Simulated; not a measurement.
# B2Sn5Rh6, PBE: a self-consistent calculation at fixed positions

Program: an electronic-structure code (development build), plane waves with its own PAW datasets. The cell is strained, with displaced atoms. It was generated, and needn't be a real material.

## Input

Lengths are in Å, energies in eV and positions fractional. Keys for the starting density, mixing and convergence are left out.

```yaml
crystal:
  lattice:
    - [3.291546, 5.69034, 0.006399]
    - [-3.298481, 5.694344, 0.00602]
    - [0.000323, 0.006103, 5.577603]
  atoms:
    - { symbol: B, position: [0.002253, 0.994315, 0.500495] }
    - { symbol: Sn, position: [0.004651, 0.594375, 0.996169] }
    - { symbol: Sn, position: [0.610175, 0.400412, 0.006002] }
    - { symbol: Sn, position: [0.402883, 0.000238, 0.003426] }
    - { symbol: B, position: [0.001953, 0.000514, 0.005576] }
    - { symbol: Sn, position: [0.324021, 0.343814, 0.492464] }
    - { symbol: Sn, position: [0.665744, 0.670184, 0.496859] }
    - { symbol: Rh, position: [0.270378, 0.740008, 0.255899] }
    - { symbol: Rh, position: [0.739619, 0.00514, 0.750029] }
    - { symbol: Rh, position: [0.00732, 0.25403, 0.26549] }
    - { symbol: Rh, position: [0.247853, 0.748657, 0.744809] }
    - { symbol: Rh, position: [0.741588, 0.993243, 0.24844] }
    - { symbol: Rh, position: [0.000694, 0.258084, 0.742574] }
kpoints:
  mp_grid: { grid: [3, 3, 3], shift: [0.5, 0.0, 0.0] }
magnetization:
  spin_polarized: false
scf:
  occupations: { method: fermi_dirac }
  lower_state_search: "off"
hamiltonian:
  pseudopotentials: { kind: paw }
  xc: pbe
basis:
  ecutwfc: 420
```

## Result

- Free energy: -68855.7331 eV per cell, -5296.5949 eV per atom (its zero depends on the PAW datasets)
- Energy extrapolated to zero smearing: -68855.6508 eV per cell
- Valence electrons: 178
- k-points at the start of the run: 14
- Spin: not polarised

Electrons near each atom are the smooth valence density's integral over a sphere (radii in Å: B 1.15, Sn 1.40, Rh 1.40). The spheres may overlap, only waves up to 11 Å⁻¹ are summed, and the values aren't ionic charges.

| Atom | Electrons |
|---|---|
| B 1 | 3.06 |
| Sn 2 | 12.42 |
| Sn 3 | 12.42 |
| Sn 4 | 12.46 |
| B 5 | 3.05 |
| Sn 6 | 12.26 |
| Sn 7 | 12.26 |
| Rh 8 | 16.56 |
| Rh 9 | 16.53 |
| Rh 10 | 16.58 |
| Rh 11 | 16.57 |
| Rh 12 | 16.55 |
| Rh 13 | 16.56 |

Long-wave Fourier components of the smooth valence density, as its integral over the cell times exp(-iG·r), in electrons:

| h k l | d, Å | Re | Im |
|---|---|---|---|
| 0 1 0 | 5.706 | 12.6 | 0.42 |
| 1 0 0 | 5.700 | 12.9 | -0.67 |
| 1 1 0 | 5.692 | 11.4 | -1.14 |
| 0 0 1 | 5.578 | 8.52 | -1.20 |
| 0 1 1 | 3.991 | 4.61 | 0.72 |
| 1 0 1 | 3.989 | 1.26 | 4.45 |
| 1 1 1 | 3.988 | 1.73 | 2.21 |
| 0 1 -1 | 3.987 | 3.78 | -0.41 |
| 1 0 -1 | 3.984 | 2.36 | -0.95 |
| 1 1 -1 | 3.980 | 4.09 | 0.37 |
| 1 -1 0 | 3.295 | -16.4 | 31.2 |
| 1 2 0 | 3.290 | -16.0 | 29.5 |
| 2 1 0 | 3.287 | -16.5 | -28.7 |
| 0 2 0 | 2.853 | -12.0 | 1.20 |

This state isn't known to be the ground state.
